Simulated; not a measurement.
# Fe2Ti4O10, PBE +U: a self-consistent calculation at fixed positions

Program: an electronic-structure code (development build), plane waves with its own PAW datasets. The cell matches entry 2002318 of the Crystallography Open Database, at 1.045 times its volume per atom.

## Input

Lengths are in Å, energies in eV and positions fractional. Keys for the starting density, mixing and convergence are left out.

```yaml
crystal:
  lattice:
    - [1.90597936, 4.97909199, 0.0]
    - [1.90597936, -4.97909199, 0.0]
    - [0.0, 0.0, -10.24337045]
  atoms:
    - { symbol: Fe, position: [0.1928, 0.8072, 0.75], spin: 4.0 }
    - { symbol: Fe, position: [0.8072, 0.1928, 0.25], spin: -4.0 }
    - { symbol: Ti, position: [0.1342, 0.8658, 0.4345], spin: 1.0 }
    - { symbol: Ti, position: [0.8658, 0.1342, 0.9345], spin: -1.0 }
    - { symbol: Ti, position: [0.8658, 0.1342, 0.5655], spin: 1.0 }
    - { symbol: Ti, position: [0.1342, 0.8658, 0.0655], spin: -1.0 }
    - { symbol: O, position: [0.7838, 0.2162, 0.75] }
    - { symbol: O, position: [0.2162, 0.7838, 0.25] }
    - { symbol: O, position: [0.0456, 0.9544, 0.8864] }
    - { symbol: O, position: [0.9544, 0.0456, 0.3864] }
    - { symbol: O, position: [0.9544, 0.0456, 0.1136] }
    - { symbol: O, position: [0.0456, 0.9544, 0.6136] }
    - { symbol: O, position: [0.3148, 0.6852, 0.9388] }
    - { symbol: O, position: [0.6852, 0.3148, 0.4388] }
    - { symbol: O, position: [0.6852, 0.3148, 0.0612] }
    - { symbol: O, position: [0.3148, 0.6852, 0.5612] }
kpoints:
  mp_grid: { grid: [5, 5, 2], shift: [0.0, 0.0, 0.5] }
magnetization:
  spin_polarized: true
scf:
  occupations: { method: gaussian, width: 0.0212 }
hamiltonian:
  pseudopotentials: { kind: paw }
  xc: pbe
  hubbard:
    projectors: all-electron-ortho-atomic
    sites: [{ species: Fe, l: d, u_eff: 5.35 }]
basis:
  ecutwfc: 420
```

## Result

- Free energy: -24646.9873 eV per cell, -1540.4367 eV per atom (its zero depends on the PAW datasets)
- Energy extrapolated to zero smearing: -24646.9873 eV per cell
- Valence electrons: 140
- k-points at the start of the run: 15
- Spin: collinear
- Total spin moment of the cell: about 0.0 μB

Electrons near each atom are the smooth valence density's integral over a sphere (radii in Å: Fe 1.40, Ti 1.40, O 0.95). The spheres may overlap, only waves up to 11 Å⁻¹ are summed, and the values aren't ionic charges. The spin moments are the program's own, from other spheres that don't overlap.

| Atom | Electrons | Spin moment, μB |
|---|---|---|
| Fe 1 | 15.41 | 3.39 |
| Fe 2 | 15.41 | -3.39 |
| Ti 3 | 11.66 | -0.02 |
| Ti 4 | 11.66 | 0.02 |
| Ti 5 | 11.66 | 0.02 |
| Ti 6 | 11.66 | -0.02 |
| O 7 | 5.71 | 0.04 |
| O 8 | 5.71 | -0.04 |
| O 9 | 5.72 | 0.01 |
| O 10 | 5.72 | -0.01 |
| O 11 | 5.72 | -0.01 |
| O 12 | 5.72 | 0.01 |
| O 13 | 5.73 | 0.02 |
| O 14 | 5.73 | -0.02 |
| O 15 | 5.73 | -0.02 |
| O 16 | 5.73 | 0.02 |

Long-wave Fourier components of the smooth valence density, as its integral over the cell times exp(-iG·r), in electrons:

| h k l | d, Å | Re | Im |
|---|---|---|---|
| 0 0 2 | 5.122 | 6.43 | 0.00 |
| 1 -1 0 | 4.979 | -31.6 | 0.00 |
| 1 -1 1 | 4.478 | 0.49 | 0.00 |
| 1 -1 -1 | 4.478 | -0.49 | 0.00 |
| 1 -1 2 | 3.570 | 17.7 | 0.00 |
| 1 -1 -2 | 3.570 | 17.7 | 0.00 |
| 0 1 0 | 3.560 | 43.1 | 0.00 |
| 1 0 0 | 3.560 | 43.1 | 0.00 |
| 0 1 1 | 3.363 | -13.8 | 0.00 |
| 0 1 -1 | 3.363 | 13.8 | 0.00 |
| 1 0 1 | 3.363 | 13.8 | 0.00 |
| 1 0 -1 | 3.363 | -13.8 | 0.00 |
| 0 1 2 | 2.923 | 0.35 | 0.00 |
| 0 1 -2 | 2.923 | 0.35 | 0.00 |

This state isn't known to be the ground state.
